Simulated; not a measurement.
# Mo3Sc, PBE: a self-consistent calculation at fixed positions

Program: an electronic-structure code (development build), plane waves with its own PAW datasets. The cell is a known structure type with other elements put in, at an estimated volume. It was generated, and needn't be a real material.

## Input

Lengths are in Å, energies in eV and positions fractional. Keys for the starting density, mixing and convergence are left out.

```yaml
crystal:
  lattice:
    - [3.988834, 0.0, 0.0]
    - [0.0, 3.988834, 0.0]
    - [0.0, 0.0, 3.988834]
  atoms:
    - { symbol: Mo, position: [0.0, 0.5, 0.5] }
    - { symbol: Mo, position: [0.5, 0.0, 0.5] }
    - { symbol: Mo, position: [0.5, 0.5, 0.0] }
    - { symbol: Sc, position: [0.0, 0.0, 0.0] }
kpoints:
  mp_grid: { grid: [5, 5, 5], shift: [0.0, 0.0, 0.0] }
magnetization:
  spin_polarized: false
scf:
  occupations: { method: cold, width: 0.2284 }
  lower_state_search: "off"
hamiltonian:
  pseudopotentials: { kind: paw }
  xc: pbe
basis:
  ecutwfc: 420
```

## Result

- Free energy: -17001.6799 eV per cell, -4250.4200 eV per atom (its zero depends on the PAW datasets)
- Energy extrapolated to zero smearing: -17001.6660 eV per cell
- Valence electrons: 53
- k-points at the start of the run: 10
- Spin: not polarised

Electrons near each atom are the smooth valence density's integral over a sphere (radii in Å: Mo 1.40, Sc 1.40). The spheres may overlap, only waves up to 11 Å⁻¹ are summed, and the values aren't ionic charges.

| Atom | Electrons |
|---|---|
| Mo 1 | 12.86 |
| Mo 2 | 12.86 |
| Mo 3 | 12.86 |
| Sc 4 | 10.13 |

Long-wave Fourier components of the smooth valence density, as its integral over the cell times exp(-iG·r), in electrons:

| h k l | d, Å | Re | Im |
|---|---|---|---|
| 0 0 1 | 3.989 | -1.98 | 0.00 |
| 0 1 0 | 3.989 | -1.98 | 0.00 |
| 1 0 0 | 3.989 | -1.98 | 0.00 |
| 0 1 1 | 2.821 | -1.17 | 0.00 |
| 0 1 -1 | 2.821 | -1.17 | 0.00 |
| 1 0 1 | 2.821 | -1.17 | 0.00 |
| 1 0 -1 | 2.821 | -1.17 | 0.00 |
| 1 1 0 | 2.821 | -1.17 | 0.00 |
| 1 -1 0 | 2.821 | -1.17 | 0.00 |
| 1 1 1 | 2.303 | 21.3 | 0.00 |
| 1 1 -1 | 2.303 | 21.3 | 0.00 |
| 1 -1 1 | 2.303 | 21.3 | 0.00 |
| 1 -1 -1 | 2.303 | 21.3 | 0.00 |
| 0 0 2 | 1.994 | 16.9 | 0.00 |

This state isn't known to be the ground state.
